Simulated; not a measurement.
# I6PdRbCs, HSE06: a self-consistent calculation at fixed positions

Program: an electronic-structure code (development build), plane waves with its own PAW datasets. The cell is a crystal's, with a point defect. It was generated, and needn't be a real material.

## Input

Lengths are in Å, energies in eV and positions fractional. Keys for the starting density, mixing and convergence are left out.

```yaml
crystal:
  lattice:
    - [0.000289, 5.471576, 5.479398]
    - [5.486274, -0.002109, 5.481796]
    - [5.486064, 5.473765, -0.0019]
  atoms:
    - { symbol: I, position: [0.782711, 0.232048, 0.23406] }
    - { symbol: I, position: [0.273985, 0.709202, 0.212078] }
    - { symbol: I, position: [0.216004, 0.757997, 0.781765] }
    - { symbol: I, position: [0.786455, 0.252854, 0.724063] }
    - { symbol: I, position: [0.235001, 0.233454, 0.77312] }
    - { symbol: I, position: [0.775356, 0.716111, 0.25374] }
    - { symbol: Pd, position: [0.968445, 0.999075, 0.034335] }
    - { symbol: Rb, position: [0.248241, 0.262288, 0.255616] }
    - { symbol: Cs, position: [0.796513, 0.723298, 0.742761] }
kpoints:
  mp_grid: { grid: [2, 2, 2], shift: [0, 0, 0] }
magnetization:
  spin_polarized: false
scf:
  occupations: { method: cold, width: 0.1687 }
hamiltonian:
  pseudopotentials: { kind: paw }
  xc: hse06
basis:
  ecutwfc: 420
```

## Result

The hybrid ran on the mesh above. Its free energy and density were then corrected to a 3×3×3 mesh, by adding the change that a PBE run showed between the two meshes.

- Free energy: -61032.1237 eV per cell, -6781.3471 eV per atom (its zero depends on the PAW datasets)
- Valence electrons: 138
- k-points at the start of the run: 8
- Spin: not polarised

Electrons near each atom are the smooth valence density's integral over a sphere (radii in Å: I 1.40, Pd 1.40, Rb 1.40, Cs 1.40). The spheres may overlap, only waves up to 11 Å⁻¹ are summed, and the values aren't ionic charges.

| Atom | Electrons |
|---|---|
| I 1 | 15.24 |
| I 2 | 15.10 |
| I 3 | 15.12 |
| I 4 | 15.09 |
| I 5 | 15.09 |
| I 6 | 15.12 |
| Pd 7 | 17.44 |
| Rb 8 | 7.46 |
| Cs 9 | 6.71 |

Long-wave Fourier components of the smooth valence density, as its integral over the cell times exp(-iG·r), in electrons:

| h k l | d, Å | Re | Im |
|---|---|---|---|
| 0 1 0 | 6.330 | 11.2 | -1.07 |
| 0 0 1 | 6.330 | 22.5 | -3.97 |
| 1 1 1 | 6.327 | 23.6 | 1.10 |
| 1 0 0 | 6.326 | 28.9 | 2.06 |
| 0 1 1 | 5.486 | 29.4 | 7.65 |
| 1 1 0 | 5.481 | 30.2 | -0.20 |
| 1 0 1 | 5.474 | 30.8 | -3.52 |
| 1 2 1 | 3.878 | -2.83 | -0.34 |
| 1 0 -1 | 3.877 | -2.28 | -7.47 |
| 1 1 2 | 3.875 | 0.85 | -11.1 |
| 1 -1 0 | 3.875 | -0.41 | 4.65 |
| 0 1 -1 | 3.875 | -0.74 | 1.36 |
| 2 1 1 | 3.872 | -1.01 | 1.36 |
| 0 2 1 | 3.308 | -1.99 | -4.93 |

This state isn't known to be the ground state.
